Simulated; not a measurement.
# Ni2P4, HSE06: a self-consistent calculation at fixed positions

Program: an electronic-structure code (development build), plane waves with its own PAW datasets. The cell matches entry 4003030 of the Crystallography Open Database, at 0.984 times its volume per atom.

## Input

Lengths are in Å, energies in eV and positions fractional. Keys for the starting density, mixing and convergence are left out.

```yaml
crystal:
  lattice:
    - [3.170225, 2.792933, 0.0]
    - [3.170225, -2.792933, 0.0]
    - [2.767956, 0.0, -4.866943]
  atoms:
    - { symbol: Ni, position: [0.5, 0.0, 0.0] }
    - { symbol: Ni, position: [0.0, 0.5, 0.5] }
    - { symbol: P, position: [0.31402, 0.0838, 0.66391] }
    - { symbol: P, position: [0.9162, 0.68598, 0.83609] }
    - { symbol: P, position: [0.68598, 0.9162, 0.33609] }
    - { symbol: P, position: [0.0838, 0.31402, 0.16391] }
kpoints:
  mp_grid: { grid: [3, 3, 2], shift: [0, 0, 0] }
magnetization:
  spin_polarized: false
scf:
  occupations: { method: methfessel_paxton, width: 0.0366 }
hamiltonian:
  pseudopotentials: { kind: paw }
  xc: hse06
basis:
  ecutwfc: 420
```

## Result

The hybrid ran on the mesh above. Its free energy and density were then corrected to a 5×5×4 mesh, by adding the change that a PBE run showed between the two meshes.

- Free energy: -14702.8156 eV per cell, -2450.4693 eV per atom (its zero depends on the PAW datasets)
- Valence electrons: 56
- k-points at the start of the run: 8
- Spin: not polarised

Electrons near each atom are the smooth valence density's integral over a sphere (radii in Å: Ni 1.38, P 1.39). The spheres may overlap, only waves up to 11 Å⁻¹ are summed, and the values aren't ionic charges.

| Atom | Electrons |
|---|---|
| Ni 1 | 18.29 |
| Ni 2 | 18.29 |
| P 3 | 5.02 |
| P 4 | 5.02 |
| P 5 | 5.02 |
| P 6 | 5.02 |

Long-wave Fourier components of the smooth valence density, as its integral over the cell times exp(-iG·r), in electrons:

| h k l | d, Å | Re | Im |
|---|---|---|---|
| 0 1 0 | 3.923 | 2.55 | 0.00 |
| 1 0 0 | 3.923 | 2.55 | 0.00 |
| 0 1 1 | 3.771 | 24.8 | 0.00 |
| 1 0 1 | 3.771 | -24.8 | 0.00 |
| 1 -1 0 | 2.793 | -25.7 | 0.00 |
| 1 1 0 | 2.756 | -30.9 | 0.00 |
| 0 1 -1 | 2.635 | 24.9 | 0.00 |
| 1 0 -1 | 2.635 | -24.9 | 0.00 |
| 1 1 2 | 2.556 | -25.9 | 0.00 |
| 0 1 2 | 2.499 | -3.12 | 0.00 |
| 1 0 2 | 2.499 | -3.12 | 0.00 |
| 0 0 2 | 2.433 | 22.4 | 0.00 |
| 1 -1 1 | 2.422 | 3.22 | 0.00 |
| 1 -1 -1 | 2.422 | -3.22 | 0.00 |

This state isn't known to be the ground state.
